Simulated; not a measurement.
# Mn4O8H4, BLYP: a self-consistent calculation at fixed positions

Program: an electronic-structure code (development build), plane waves with its own PAW datasets. The cell matches entry 9009774 of the Crystallography Open Database, at 0.985 times its volume per atom.

## Input

Lengths are in Å, energies in eV and positions fractional. Keys for the starting density, mixing and convergence are left out.

```yaml
crystal:
  lattice:
    - [5.27765288, 0.0, 0.0]
    - [0.0, 5.250787, 0.0]
    - [-2.17854426, 0.0, 4.80703231]
  atoms:
    - { symbol: Mn, position: [0.76316, 0.01033, 0.75464] }
    - { symbol: Mn, position: [0.23684, 0.51033, 0.74536] }
    - { symbol: Mn, position: [0.23684, 0.98967, 0.24536] }
    - { symbol: Mn, position: [0.76316, 0.48967, 0.25464] }
    - { symbol: O, position: [0.8752, 0.1256, 0.1206] }
    - { symbol: O, position: [0.1248, 0.6256, 0.3794] }
    - { symbol: O, position: [0.1248, 0.8744, 0.8794] }
    - { symbol: O, position: [0.8752, 0.3744, 0.6206] }
    - { symbol: O, position: [0.3749, 0.1238, 0.6279] }
    - { symbol: O, position: [0.6251, 0.6238, 0.8721] }
    - { symbol: O, position: [0.6251, 0.8762, 0.3721] }
    - { symbol: O, position: [0.3749, 0.3762, 0.1279] }
    - { symbol: H, position: [0.284, 0.027, 0.725] }
    - { symbol: H, position: [0.716, 0.527, 0.775] }
    - { symbol: H, position: [0.716, 0.973, 0.275] }
    - { symbol: H, position: [0.284, 0.473, 0.225] }
kpoints:
  mp_grid: { grid: [4, 4, 4], shift: [0.0, 0.5, 0.0] }
magnetization:
  spin_polarized: false
scf:
  occupations: { method: methfessel_paxton, width: 0.2164 }
  lower_state_search: "off"
hamiltonian:
  pseudopotentials: { kind: paw }
  xc: blyp
basis:
  ecutwfc: 420
```

## Result

- Free energy: -20241.3226 eV per cell, -1265.0827 eV per atom (its zero depends on the PAW datasets)
- Energy extrapolated to zero smearing: -20241.3174 eV per cell
- Valence electrons: 112
- k-points at the start of the run: 20
- Spin: not polarised

Electrons near each atom are the smooth valence density's integral over a sphere (radii in Å: Mn 1.40, O 0.95, H 0.66). The spheres may overlap, only waves up to 11 Å⁻¹ are summed, and the values aren't ionic charges.

| Atom | Electrons |
|---|---|
| Mn 1 | 15.21 |
| Mn 2 | 15.21 |
| Mn 3 | 15.21 |
| Mn 4 | 15.21 |
| O 5 | 5.69 |
| O 6 | 5.69 |
| O 7 | 5.69 |
| O 8 | 5.69 |
| O 9 | 5.89 |
| O 10 | 5.89 |
| O 11 | 5.89 |
| O 12 | 5.89 |
| H 13 | 1.06 |
| H 14 | 1.06 |
| H 15 | 1.06 |
| H 16 | 1.06 |

Long-wave Fourier components of the smooth valence density, as its integral over the cell times exp(-iG·r), in electrons:

| h k l | d, Å | Re | Im |
|---|---|---|---|
| 1 0 0 | 4.807 | 3.62 | 0.00 |
| 1 1 0 | 3.546 | 2.60 | 0.00 |
| 1 -1 0 | 3.546 | -2.60 | 0.00 |
| 0 1 1 | 3.546 | 1.26 | 0.00 |
| 0 1 -1 | 3.546 | 1.26 | 0.00 |
| 1 1 -1 | 3.389 | 41.9 | 0.00 |
| 1 -1 -1 | 3.389 | 41.9 | 0.00 |
| 1 0 -2 | 2.627 | 1.23 | 0.00 |
| 0 2 0 | 2.625 | 39.4 | 0.00 |
| 1 1 1 | 2.511 | -12.5 | 0.00 |
| 1 -1 1 | 2.511 | -12.5 | 0.00 |
| 2 0 0 | 2.404 | -36.5 | 0.00 |
| 0 0 2 | 2.404 | -36.7 | 0.00 |
| 2 1 -1 | 2.349 | 6.17 | 0.00 |

This state isn't known to be the ground state.
